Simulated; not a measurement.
# Lu2Si2O7, r2SCAN: a self-consistent calculation at fixed positions

Program: an electronic-structure code (development build), plane waves with its own PAW datasets. The cell is a slab in vacuum. It was generated, and needn't be a real material.

## Input

Lengths are in Å, energies in eV and positions fractional. Keys for the starting density, mixing and convergence are left out.

```yaml
crystal:
  lattice:
    - [5.6851, 0.0, 0.0]
    - [0.664449, -4.636963, 0.0]
    - [0.0, 0.0, 22.14265876]
  atoms:
    - { symbol: Lu, position: [0.14928, 0.092124, 0.50891369] }
    - { symbol: Lu, position: [0.652992, 0.019632, 0.41437675] }
    - { symbol: Si, position: [0.215688, 0.624257, 0.38387441] }
    - { symbol: Si, position: [0.585547, 0.537985, 0.51837698] }
    - { symbol: O, position: [0.78391, 0.662339, 0.57841487] }
    - { symbol: O, position: [0.326283, 0.340746, 0.42706245] }
    - { symbol: O, position: [0.503989, 0.782768, 0.48366396] }
    - { symbol: O, position: [0.136831, 0.96214, 0.61612559] }
    - { symbol: O, position: [0.774625, 0.28016, 0.4967962] }
    - { symbol: O, position: [0.397499, 0.403865, 0.5634342] }
    - { symbol: O, position: [0.022398, 0.812275, 0.43724778] }
kpoints:
  mp_grid: { grid: [3, 4, 1], shift: [0.0, 0.5, 0.0] }
magnetization:
  spin_polarized: false
scf:
  occupations: { method: fermi_dirac }
  lower_state_search: "off"
hamiltonian:
  pseudopotentials: { kind: paw }
  xc: r2scan
efield:
  axis: 3
  dipole_correction: true
basis:
  ecutwfc: 500
```

## Result

- Free energy: -34745.0268 eV per cell, -3158.6388 eV per atom (its zero depends on the PAW datasets)
- Energy extrapolated to zero smearing: -34744.8503 eV per cell
- Valence electrons: 100
- k-points at the start of the run: 6
- Spin: not polarised

Electrons near each atom are the smooth valence density's integral over a sphere (radii in Å: Lu 1.40, Si 1.40, O 0.95). The spheres may overlap, only waves up to 11 Å⁻¹ are summed, and the values aren't ionic charges.

| Atom | Electrons |
|---|---|
| Lu 1 | 22.72 |
| Lu 2 | 22.86 |
| Si 3 | 4.26 |
| Si 4 | 7.89 |
| O 5 | 5.37 |
| O 6 | 5.81 |
| O 7 | 6.09 |
| O 8 | 5.15 |
| O 9 | 5.90 |
| O 10 | 5.67 |
| O 11 | 5.79 |

Long-wave Fourier components of the smooth valence density, as its integral over the cell times exp(-iG·r), in electrons:

| h k l | d, Å | Re | Im |
|---|---|---|---|
| 0 0 1 | 22.143 | -90.7 | -9.77 |
| 0 0 2 | 11.071 | 66.4 | 16.3 |
| 0 0 3 | 7.381 | -36.5 | -17.8 |
| 1 0 0 | 5.628 | -2.72 | -3.30 |
| 0 0 4 | 5.536 | 10.5 | 14.6 |
| 1 0 1 | 5.454 | 9.09 | 10.9 |
| 1 0 -1 | 5.454 | -5.23 | -3.40 |
| 1 0 2 | 5.017 | -11.7 | -17.0 |
| 1 0 -2 | 5.017 | 12.6 | 6.12 |
| 0 1 0 | 4.637 | 31.1 | -8.48 |
| 0 1 1 | 4.538 | -29.1 | 1.25 |
| 0 1 -1 | 4.538 | -27.1 | 17.0 |
| 1 0 3 | 4.475 | 9.21 | 20.4 |
| 1 0 -3 | 4.475 | -17.8 | -2.94 |

This state isn't known to be the ground state.
